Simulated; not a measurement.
# K2Ag2Y2S6, r2SCAN: a self-consistent calculation at fixed positions

Program: an electronic-structure code (development build), plane waves with its own PAW datasets. The cell is a known structure type with other elements put in, at an estimated volume. It was generated, and needn't be a real material.

## Input

Lengths are in Å, energies in eV and positions fractional. Keys for the starting density, mixing and convergence are left out.

```yaml
crystal:
  lattice:
    - [4.052078, 0.0, 0.0]
    - [2.026039, -6.985153, 0.0]
    - [0.0, 0.0, -10.408072]
  atoms:
    - { symbol: K, position: [0.74013, 0.51974, 0.75] }
    - { symbol: K, position: [0.25987, 0.48026, 0.25] }
    - { symbol: Ag, position: [0.4537, 0.0926, 0.75] }
    - { symbol: Ag, position: [0.5463, 0.9074, 0.25] }
    - { symbol: "Y", position: [0.0, 0.0, 0.0] }
    - { symbol: "Y", position: [0.0, 0.0, 0.5] }
    - { symbol: S, position: [0.06374, 0.87252, 0.75] }
    - { symbol: S, position: [0.93626, 0.12748, 0.25] }
    - { symbol: S, position: [0.37303, 0.25394, 0.96115] }
    - { symbol: S, position: [0.62697, 0.74606, 0.46115] }
    - { symbol: S, position: [0.62697, 0.74606, 0.03885] }
    - { symbol: S, position: [0.37303, 0.25394, 0.53885] }
kpoints:
  mp_grid: { grid: [5, 3, 2], shift: [0.0, 0.5, 0.5] }
magnetization:
  spin_polarized: false
scf:
  occupations: { method: fermi_dirac }
  lower_state_search: "off"
hamiltonian:
  pseudopotentials: { kind: paw }
  xc: r2scan
basis:
  ecutwfc: 500
```

## Result

- Free energy: -31463.4105 eV per cell, -2621.9509 eV per atom (its zero depends on the PAW datasets)
- Energy extrapolated to zero smearing: -31463.2587 eV per cell
- Valence electrons: 114
- k-points at the start of the run: 8
- Spin: not polarised

Electrons near each atom are the smooth valence density's integral over a sphere (radii in Å: K 1.40, Ag 1.40, Y 1.40, S 1.32). The spheres may overlap, only waves up to 11 Å⁻¹ are summed, and the values aren't ionic charges.

| Atom | Electrons |
|---|---|
| K 1 | 7.82 |
| K 2 | 7.82 |
| Ag 3 | 18.17 |
| Ag 4 | 18.17 |
| Y 5 | 8.85 |
| Y 6 | 8.85 |
| S 7 | 5.37 |
| S 8 | 5.37 |
| S 9 | 5.34 |
| S 10 | 5.34 |
| S 11 | 5.34 |
| S 12 | 5.34 |

Long-wave Fourier components of the smooth valence density, as its integral over the cell times exp(-iG·r), in electrons:

| h k l | d, Å | Re | Im |
|---|---|---|---|
| 0 1 0 | 6.985 | 38.8 | 0.00 |
| 0 1 1 | 5.800 | 14.3 | 0.00 |
| 0 1 -1 | 5.800 | -14.3 | 0.00 |
| 0 0 2 | 5.204 | -23.2 | 0.00 |
| 0 1 2 | 4.173 | -4.50 | 0.00 |
| 0 1 -2 | 4.173 | -4.50 | 0.00 |
| 1 0 0 | 3.892 | -19.2 | 0.00 |
| 1 1 0 | 3.892 | -19.2 | 0.00 |
| 1 0 1 | 3.645 | 1.63 | 0.00 |
| 1 0 -1 | 3.645 | -1.63 | 0.00 |
| 1 1 1 | 3.645 | -1.63 | 0.00 |
| 1 1 -1 | 3.645 | 1.63 | 0.00 |
| 0 2 0 | 3.493 | 20.7 | 0.00 |
| 0 2 1 | 3.311 | 21.0 | 0.00 |

This state isn't known to be the ground state.
